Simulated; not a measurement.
# C8H4N2, a composed functional: a self-consistent calculation at fixed positions

Program: an electronic-structure code (development build), plane waves with its own PAW datasets. The cell comes from a database entry, at a slightly scaled volume.

## Input

Lengths are in Å, energies in eV and positions fractional. Keys for the starting density, mixing and convergence are left out.

```yaml
crystal:
  lattice:
    - [3.751725, 0.0, 0.0]
    - [-0.869912, 6.340664, 0.0]
    - [-0.350505, -3.044097, 6.530562]
  atoms:
    - { symbol: C, position: [0.37603, 0.40464, 0.29675] }
    - { symbol: C, position: [0.62397, 0.59536, 0.70325] }
    - { symbol: C, position: [0.2432, 0.30379, 0.085] }
    - { symbol: C, position: [0.7568, 0.69621, 0.915] }
    - { symbol: C, position: [0.3633, 0.63619, 0.41462] }
    - { symbol: C, position: [0.6367, 0.36381, 0.58538] }
    - { symbol: H, position: [0.25833, 0.738581, 0.347921] }
    - { symbol: H, position: [0.74167, 0.261419, 0.652079] }
    - { symbol: C, position: [0.48809, 0.732, 0.61904] }
    - { symbol: C, position: [0.51191, 0.268, 0.38096] }
    - { symbol: H, position: [0.480669, 0.909687, 0.71223] }
    - { symbol: H, position: [0.519331, 0.090313, 0.28777] }
    - { symbol: "N", position: [0.1351, 0.22131, 0.9152] }
    - { symbol: "N", position: [0.8649, 0.77869, 0.0848] }
kpoints:
  mp_grid: { grid: [5, 3, 3], shift: [0.5, 0.5, 0.0] }
magnetization:
  spin_polarized: false
scf:
  occupations: { method: fermi_dirac }
  lower_state_search: "off"
hamiltonian:
  pseudopotentials: { kind: paw }
  xc:
    exchange: { pbe: { weight: 1.0, kappa: 0.818, mu: 0.266 } }
    correlation: { pbe: { weight: 1.0, beta: 0.0465 } }
basis:
  ecutwfc: 420
```

## Result

- Free energy: -2870.0524 eV per cell, -205.0037 eV per atom (its zero depends on the PAW datasets)
- Energy extrapolated to zero smearing: -2870.0524 eV per cell
- Valence electrons: 46
- k-points at the start of the run: 23
- Spin: not polarised

Electrons near each atom are the smooth valence density's integral over a sphere (radii in Å: C 1.06, H 0.66, N 1.02). The spheres may overlap, only waves up to 11 Å⁻¹ are summed, and the values aren't ionic charges.

| Atom | Electrons |
|---|---|
| C 1 | 4.89 |
| C 2 | 4.89 |
| C 3 | 5.02 |
| C 4 | 5.02 |
| C 5 | 4.79 |
| C 6 | 4.79 |
| H 7 | 0.91 |
| H 8 | 0.91 |
| C 9 | 4.78 |
| C 10 | 4.78 |
| H 11 | 0.91 |
| H 12 | 0.91 |
| N 13 | 5.31 |
| N 14 | 5.31 |

Long-wave Fourier components of the smooth valence density, as its integral over the cell times exp(-iG·r), in electrons:

| h k l | d, Å | Re | Im |
|---|---|---|---|
| 0 0 1 | 6.531 | -0.81 | 0.00 |
| 0 1 0 | 5.747 | -10.1 | 0.00 |
| 0 1 -1 | 5.660 | 9.01 | 0.00 |
| 1 0 0 | 3.692 | -9.16 | 0.00 |
| 0 1 1 | 3.622 | 1.63 | 0.00 |
| 0 1 -2 | 3.557 | -4.12 | 0.00 |
| 1 0 -1 | 3.386 | 18.4 | 0.00 |
| 1 -1 0 | 3.381 | 12.9 | 0.00 |
| 0 0 2 | 3.265 | 2.79 | 0.00 |
| 1 -1 1 | 3.194 | 7.71 | 0.00 |
| 0 2 -1 | 3.170 | -8.58 | 0.00 |
| 1 0 1 | 3.066 | 6.31 | 0.00 |
| 1 1 -1 | 3.000 | -24.4 | 0.00 |
| 1 1 0 | 2.889 | -1.61 | 0.00 |

This state isn't known to be the ground state.
